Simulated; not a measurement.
# Au2Ti2, PBE +U: a self-consistent calculation at fixed positions

Program: an electronic-structure code (development build), plane waves with its own PAW datasets. The cell matches entry 1510312 of the Crystallography Open Database, at 1.017 times its volume per atom.

## Input

Lengths are in Å, energies in eV and positions fractional. Keys for the starting density, mixing and convergence are left out.

```yaml
crystal:
  lattice:
    - [6.5455521, 0.0, 0.0]
    - [0.0, 3.27277605, 0.0]
    - [0.0, 0.0, 3.27277605]
  atoms:
    - { symbol: Au, position: [0.0, 0.0, 0.0] }
    - { symbol: Au, position: [0.5, 0.0, 0.0] }
    - { symbol: Ti, position: [0.25, 0.5, 0.5], spin: 1, spin_axis: [-0.49999, -0.86603, 0.0] }
    - { symbol: Ti, position: [0.75, 0.5, 0.5], spin: 1, spin_axis: [1.0, 1.0e-05, 0.0] }
kpoints:
  mp_grid: { grid: [3, 6, 6], shift: [0.0, 0.5, 0.5] }
magnetization:
  noncollinear: true
  spin_orbit: false
scf:
  occupations: { method: cold, width: 0.0919 }
hamiltonian:
  pseudopotentials: { kind: paw }
  xc: pbe
  hubbard:
    projectors: all-electron-ortho-atomic
    sites: [{ species: Ti, l: d, u_eff: 6.41 }]
basis:
  ecutwfc: 420
```

## Result

- Free energy: -31290.9788 eV per cell, -7822.7447 eV per atom (its zero depends on the PAW datasets)
- Energy extrapolated to zero smearing: -31290.9778 eV per cell
- Valence electrons: 62
- k-points at the start of the run: 27
- Spin: spinor wavefunctions
- Total spin moment of the cell: about (0.0, 0.0, 0.0) μB

Electrons near each atom are the smooth valence density's integral over a sphere (radii in Å: Au 1.40, Ti 1.40). The spheres may overlap, only waves up to 11 Å⁻¹ are summed, and the values aren't ionic charges. The spin moments are the program's own, under a smooth weight round each atom that overlaps its neighbours', so an atom can show some of a neighbour's spin and they needn't add up to the total.

| Atom | Electrons | Spin moment (x, y, z), μB |
|---|---|---|
| Au 1 | 18.04 | 0.00, 0.00, 0.00 |
| Au 2 | 18.04 | 0.00, 0.00, 0.00 |
| Ti 3 | 10.78 | -1.26, -0.73, 0.00 |
| Ti 4 | 10.78 | 1.26, 0.73, 0.00 |

Eigenvalues of the Hubbard occupation matrices (spin and orbital together):

- Ti 3 3d: 0.05 0.05 0.07 0.07 0.11 0.11 0.12 0.12 0.96 0.97
- Ti 4 3d: 0.05 0.05 0.07 0.07 0.11 0.11 0.11 0.12 0.96 0.97

Long-wave Fourier components of the smooth valence density, as its integral over the cell times exp(-iG·r), in electrons:

| h k l | d, Å | Re | Im |
|---|---|---|---|
| 0 0 1 | 3.273 | 9.66 | 0.00 |
| 0 1 0 | 3.273 | 9.66 | 0.00 |
| 2 0 0 | 3.273 | 9.65 | 0.00 |
| 0 1 1 | 2.314 | 29.1 | 0.00 |
| 0 1 -1 | 2.314 | 29.1 | 0.00 |
| 2 0 1 | 2.314 | 29.0 | 0.00 |
| 2 0 -1 | 2.314 | 29.0 | 0.00 |
| 2 1 0 | 2.314 | 29.0 | 0.00 |
| 2 -1 0 | 2.314 | 29.0 | 0.00 |
| 2 1 1 | 1.889 | 3.67 | 0.00 |
| 2 1 -1 | 1.889 | 3.67 | 0.00 |
| 2 -1 1 | 1.889 | 3.67 | 0.00 |
| 2 -1 -1 | 1.889 | 3.67 | 0.00 |
| 0 0 2 | 1.636 | 17.0 | 0.00 |

A later search on this cell and these settings reached a lower state, so the state above isn't the ground state.
